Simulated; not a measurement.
# Zr2N10B4, r2SCAN: a self-consistent calculation at fixed positions

Program: an electronic-structure code (development build), plane waves with its own PAW datasets. The cell is a known structure type with other elements put in, at an estimated volume. It was generated, and needn't be a real material.

## Input

Lengths are in Å, energies in eV and positions fractional. Keys for the starting density, mixing and convergence are left out.

```yaml
crystal:
  lattice:
    - [4.069288, 0.0, 0.0]
    - [0.0, 6.575629, 0.0]
    - [-1.699745, 0.0, 5.80664]
  atoms:
    - { symbol: Zr, position: [0.16181, 0.25, 0.41293] }
    - { symbol: Zr, position: [0.83819, 0.75, 0.58707] }
    - { symbol: "N", position: [0.0704, 0.25, 0.9922] }
    - { symbol: "N", position: [0.9296, 0.75, 0.0078] }
    - { symbol: "N", position: [0.5992, 0.25, 0.2151] }
    - { symbol: "N", position: [0.4008, 0.75, 0.7849] }
    - { symbol: "N", position: [0.8394, 0.0811, 0.642] }
    - { symbol: "N", position: [0.1606, 0.5811, 0.358] }
    - { symbol: "N", position: [0.1606, 0.9189, 0.358] }
    - { symbol: "N", position: [0.8394, 0.4189, 0.642] }
    - { symbol: "N", position: [0.4918, 0.25, 0.812] }
    - { symbol: "N", position: [0.5082, 0.75, 0.188] }
    - { symbol: B, position: [0.82, 0.25, 0.7765] }
    - { symbol: B, position: [0.18, 0.75, 0.2235] }
    - { symbol: B, position: [0.399, 0.25, 0.0065] }
    - { symbol: B, position: [0.601, 0.75, 0.9935] }
kpoints:
  mp_grid: { grid: [5, 3, 3], shift: [0.0, 0.0, 0.0] }
magnetization:
  spin_polarized: false
scf:
  occupations: { method: fermi_dirac }
  lower_state_search: "off"
hamiltonian:
  pseudopotentials: { kind: paw }
  xc: r2scan
basis:
  ecutwfc: 500
```

## Result

- Free energy: -12859.7543 eV per cell, -803.7346 eV per atom (its zero depends on the PAW datasets)
- Energy extrapolated to zero smearing: -12859.6049 eV per cell
- Valence electrons: 86
- k-points at the start of the run: 16
- Spin: not polarised

Electrons near each atom are the smooth valence density's integral over a sphere (radii in Å: Zr 1.40, N 1.02, B 1.15). The spheres may overlap, only waves up to 11 Å⁻¹ are summed, and the values aren't ionic charges.

| Atom | Electrons |
|---|---|
| Zr 1 | 9.97 |
| Zr 2 | 9.97 |
| N 3 | 5.29 |
| N 4 | 5.29 |
| N 5 | 5.06 |
| N 6 | 5.06 |
| N 7 | 4.94 |
| N 8 | 4.94 |
| N 9 | 4.94 |
| N 10 | 4.94 |
| N 11 | 5.31 |
| N 12 | 5.31 |
| B 13 | 5.91 |
| B 14 | 5.91 |
| B 15 | 5.81 |
| B 16 | 5.81 |

Long-wave Fourier components of the smooth valence density, as its integral over the cell times exp(-iG·r), in electrons:

| h k l | d, Å | Re | Im |
|---|---|---|---|
| 0 0 1 | 5.807 | -7.60 | 0.00 |
| 0 1 1 | 4.353 | 1.51 | 0.00 |
| 0 1 -1 | 4.353 | -1.51 | 0.00 |
| 1 0 0 | 3.905 | 7.84 | 0.00 |
| 1 0 -1 | 3.768 | 3.18 | 0.00 |
| 1 1 0 | 3.358 | -3.34 | 0.00 |
| 1 -1 0 | 3.358 | 3.34 | 0.00 |
| 0 2 0 | 3.288 | -33.1 | 0.00 |
| 1 1 -1 | 3.269 | 1.84 | 0.00 |
| 1 -1 -1 | 3.269 | -1.84 | 0.00 |
| 0 0 2 | 2.903 | -1.84 | 0.00 |
| 1 0 1 | 2.887 | -20.5 | 0.00 |
| 0 2 1 | 2.861 | -8.44 | 0.00 |
| 0 2 -1 | 2.861 | -8.44 | 0.00 |

This state isn't known to be the ground state.
